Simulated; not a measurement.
# Ir2Mo2, a composed functional: a self-consistent calculation at fixed positions

Program: an electronic-structure code (development build), plane waves with its own PAW datasets. The cell is strained, with displaced atoms. It was generated, and needn't be a real material.

## Input

Lengths are in Å, energies in eV and positions fractional. Keys for the starting density, mixing and convergence are left out.

```yaml
crystal:
  lattice:
    - [4.378047, -0.035167, 0.035231]
    - [-0.021851, 2.737832, 0.009009]
    - [0.038214, 0.015727, 4.775258]
  atoms:
    - { symbol: Ir, position: [0.245722, 0.504198, 0.675164] }
    - { symbol: Ir, position: [0.750183, 0.504451, 0.333184] }
    - { symbol: Mo, position: [0.242603, 0.018391, 0.138022] }
    - { symbol: Mo, position: [0.769672, 0.009233, 0.844549] }
kpoints:
  mp_grid: { grid: [4, 7, 4], shift: [0.0, 0.0, 0.0] }
magnetization:
  spin_polarized: false
scf:
  occupations: { method: gaussian, width: 0.1533 }
  lower_state_search: "off"
hamiltonian:
  pseudopotentials: { kind: paw }
  xc:
    exchange: { pbe: { weight: 1.0, kappa: 0.681, mu: 0.1588 } }
    correlation: pbesol
basis:
  ecutwfc: 420
```

## Result

- Free energy: -33549.8621 eV per cell, -8387.4655 eV per atom (its zero depends on the PAW datasets)
- Energy extrapolated to zero smearing: -33549.8515 eV per cell
- Valence electrons: 62
- k-points at the start of the run: 58
- Spin: not polarised

Electrons near each atom are the smooth valence density's integral over a sphere (radii in Å: Ir 1.40, Mo 1.40). The spheres may overlap, only waves up to 11 Å⁻¹ are summed, and the values aren't ionic charges.

| Atom | Electrons |
|---|---|
| Ir 1 | 16.36 |
| Ir 2 | 16.27 |
| Mo 3 | 13.10 |
| Mo 4 | 13.12 |

Long-wave Fourier components of the smooth valence density, as its integral over the cell times exp(-iG·r), in electrons:

| h k l | d, Å | Re | Im |
|---|---|---|---|
| 0 0 1 | 4.775 | 0.22 | 1.06 |
| 1 0 0 | 4.377 | 2.16 | -0.06 |
| 1 0 1 | 3.253 | 6.29 | -0.46 |
| 1 0 -1 | 3.201 | -4.82 | -2.06 |
| 0 1 0 | 2.737 | -4.17 | -0.72 |
| 0 0 2 | 2.387 | -11.4 | 0.10 |
| 0 1 1 | 2.382 | 13.9 | -0.59 |
| 0 1 -1 | 2.368 | 14.2 | -1.03 |
| 1 -1 0 | 2.338 | 1.11 | 0.07 |
| 1 1 0 | 2.304 | 0.42 | -0.07 |
| 2 0 0 | 2.189 | -23.0 | 0.42 |
| 1 0 2 | 2.110 | -19.8 | -0.25 |
| 1 -1 1 | 2.102 | -17.5 | -0.84 |
| 1 -1 -1 | 2.097 | 19.0 | 0.67 |

This state isn't known to be the ground state.
